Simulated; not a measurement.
# Pr2Cl2B2, PBE +U: a self-consistent calculation at fixed positions

Program: an electronic-structure code (development build), plane waves with its own PAW datasets. The cell is a known structure type with other elements put in, at an estimated volume. It was generated, and needn't be a real material.

## Input

Lengths are in Å, energies in eV and positions fractional. Keys for the starting density, mixing and convergence are left out.

```yaml
crystal:
  lattice:
    - [4.0247151, 0.0, 0.0]
    - [0.0, 4.0247151, 0.0]
    - [0.0, 0.0, 6.72423887]
  atoms:
    - { symbol: Pr, position: [0.25, 0.25, 0.17558], spin: 2.0 }
    - { symbol: Pr, position: [0.75, 0.75, 0.82442], spin: 2.0 }
    - { symbol: Cl, position: [0.25, 0.25, 0.62991] }
    - { symbol: Cl, position: [0.75, 0.75, 0.37009] }
    - { symbol: B, position: [0.75, 0.25, 0.0] }
    - { symbol: B, position: [0.25, 0.75, 0.0] }
kpoints:
  mp_grid: { grid: [5, 5, 3], shift: [0.5, 0.5, 0.0] }
magnetization:
  spin_polarized: true
scf:
  occupations: { method: cold, width: 0.0576 }
hamiltonian:
  pseudopotentials: { kind: paw }
  xc: pbe
  hubbard:
    projectors: all-electron-ortho-atomic
    sites: [{ species: Pr, l: f, u_eff: 6.92 }]
    double_counting: amf
basis:
  ecutwfc: 420
```

## Result

- Free energy: -16349.7327 eV per cell, -2724.9555 eV per atom (its zero depends on the PAW datasets)
- Energy extrapolated to zero smearing: -16349.7335 eV per cell
- Valence electrons: 46
- k-points at the start of the run: 38 (the crystal's symmetry wasn't imposed)
- Spin: collinear, with every site's spin moment under 0.01 μB

Electrons near each atom are the smooth valence density's integral over a sphere (radii in Å: Pr 1.40, Cl 1.28, B 1.15). The spheres may overlap, only waves up to 11 Å⁻¹ are summed, and the values aren't ionic charges.

| Atom | Electrons |
|---|---|
| Pr 1 | 10.80 |
| Pr 2 | 10.80 |
| Cl 3 | 6.21 |
| Cl 4 | 6.21 |
| B 5 | 2.84 |
| B 6 | 2.85 |

Long-wave Fourier components of the smooth valence density, as its integral over the cell times exp(-iG·r), in electrons:

| h k l | d, Å | Re | Im |
|---|---|---|---|
| 0 0 1 | 6.724 | 6.56 | 0.00 |
| 0 1 1 | 3.453 | -5.93 | 0.01 |
| 0 1 -1 | 3.453 | 5.93 | 0.01 |
| 1 0 1 | 3.453 | -5.93 | -0.01 |
| 1 0 -1 | 3.453 | 5.93 | -0.01 |
| 0 0 2 | 3.362 | -4.70 | 0.00 |
| 1 1 0 | 2.846 | -14.4 | 0.00 |
| 1 -1 0 | 2.846 | 14.4 | 0.00 |
| 1 1 1 | 2.621 | 1.95 | 0.00 |
| 1 1 -1 | 2.621 | 1.95 | 0.00 |
| 1 -1 1 | 2.621 | -1.95 | 0.00 |
| 1 -1 -1 | 2.621 | -1.95 | 0.00 |
| 0 1 2 | 2.580 | -12.6 | 0.01 |
| 0 1 -2 | 2.580 | 12.6 | 0.01 |

This state isn't known to be the ground state. An open f shell has many self-consistent states, and a run often ends in a higher one.
